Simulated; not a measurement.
# N6La3Al2, PBE: a self-consistent calculation at fixed positions

Program: an electronic-structure code (development build), plane waves with its own PAW datasets. The cell is a known structure type with other elements put in, then strained and with its atoms displaced. It was generated, and needn't be a real material.

## Input

Lengths are in Å, energies in eV and positions fractional. Keys for the starting density, mixing and convergence are left out.

```yaml
crystal:
  lattice:
    - [-0.007814, 3.870201, 0.013686]
    - [3.894772, -0.007814, -0.020869]
    - [1.997495, 1.895768, -10.06521]
  atoms:
    - { symbol: "N", position: [0.929842, 0.410131, 0.165134] }
    - { symbol: "N", position: [0.384832, 0.913046, 0.177807] }
    - { symbol: "N", position: [0.099376, 0.595896, 0.833428] }
    - { symbol: "N", position: [0.615602, 0.108233, 0.820432] }
    - { symbol: La, position: [0.984259, 0.021076, 0.998114] }
    - { symbol: Al, position: [0.416697, 0.446985, 0.184795] }
    - { symbol: Al, position: [0.575426, 0.589849, 0.802374] }
    - { symbol: "N", position: [0.31089, 0.328234, 0.399611] }
    - { symbol: "N", position: [0.697438, 0.700169, 0.602359] }
    - { symbol: La, position: [0.824327, 0.797806, 0.362041] }
    - { symbol: La, position: [0.182546, 0.218549, 0.636739] }
kpoints:
  mp_grid: { grid: [5, 5, 2], shift: [0.0, 0.0, 0.5] }
magnetization:
  spin_polarized: false
scf:
  occupations: { method: fermi_dirac }
  lower_state_search: "off"
hamiltonian:
  pseudopotentials: { kind: paw }
  xc: pbe
basis:
  ecutwfc: 420
```

## Result

- Free energy: -22138.5424 eV per cell, -2012.5948 eV per atom (its zero depends on the PAW datasets)
- Energy extrapolated to zero smearing: -22138.4027 eV per cell
- Valence electrons: 69
- k-points at the start of the run: 25
- Spin: not polarised

Electrons near each atom are the smooth valence density's integral over a sphere (radii in Å: N 1.02, La 1.40, Al 1.40). The spheres may overlap, only waves up to 11 Å⁻¹ are summed, and the values aren't ionic charges.

| Atom | Electrons |
|---|---|
| N 1 | 4.86 |
| N 2 | 4.88 |
| N 3 | 4.88 |
| N 4 | 4.87 |
| La 5 | 8.35 |
| Al 6 | 3.33 |
| Al 7 | 3.48 |
| N 8 | 4.71 |
| N 9 | 4.74 |
| La 10 | 8.28 |
| La 11 | 8.30 |

Long-wave Fourier components of the smooth valence density, as its integral over the cell times exp(-iG·r), in electrons:

| h k l | d, Å | Re | Im |
|---|---|---|---|
| 0 0 1 | 10.061 | 0.15 | 0.24 |
| 0 0 2 | 5.030 | -4.74 | -0.17 |
| 0 1 1 | 3.831 | 8.79 | -1.06 |
| 0 1 0 | 3.816 | 3.35 | -0.70 |
| 1 0 0 | 3.805 | 6.89 | -0.16 |
| 1 0 1 | 3.796 | 6.13 | -0.16 |
| 0 1 2 | 3.384 | 0.62 | -0.71 |
| 1 0 -1 | 3.362 | 4.15 | 0.51 |
| 0 0 3 | 3.354 | -0.76 | -0.17 |
| 0 1 -1 | 3.352 | 1.97 | -0.69 |
| 1 0 2 | 3.342 | 1.93 | 0.53 |
| 0 1 3 | 2.814 | 2.41 | 0.42 |
| 1 0 -2 | 2.799 | 4.54 | 0.64 |
| 0 1 -2 | 2.784 | 3.79 | -0.26 |

This state isn't known to be the ground state.
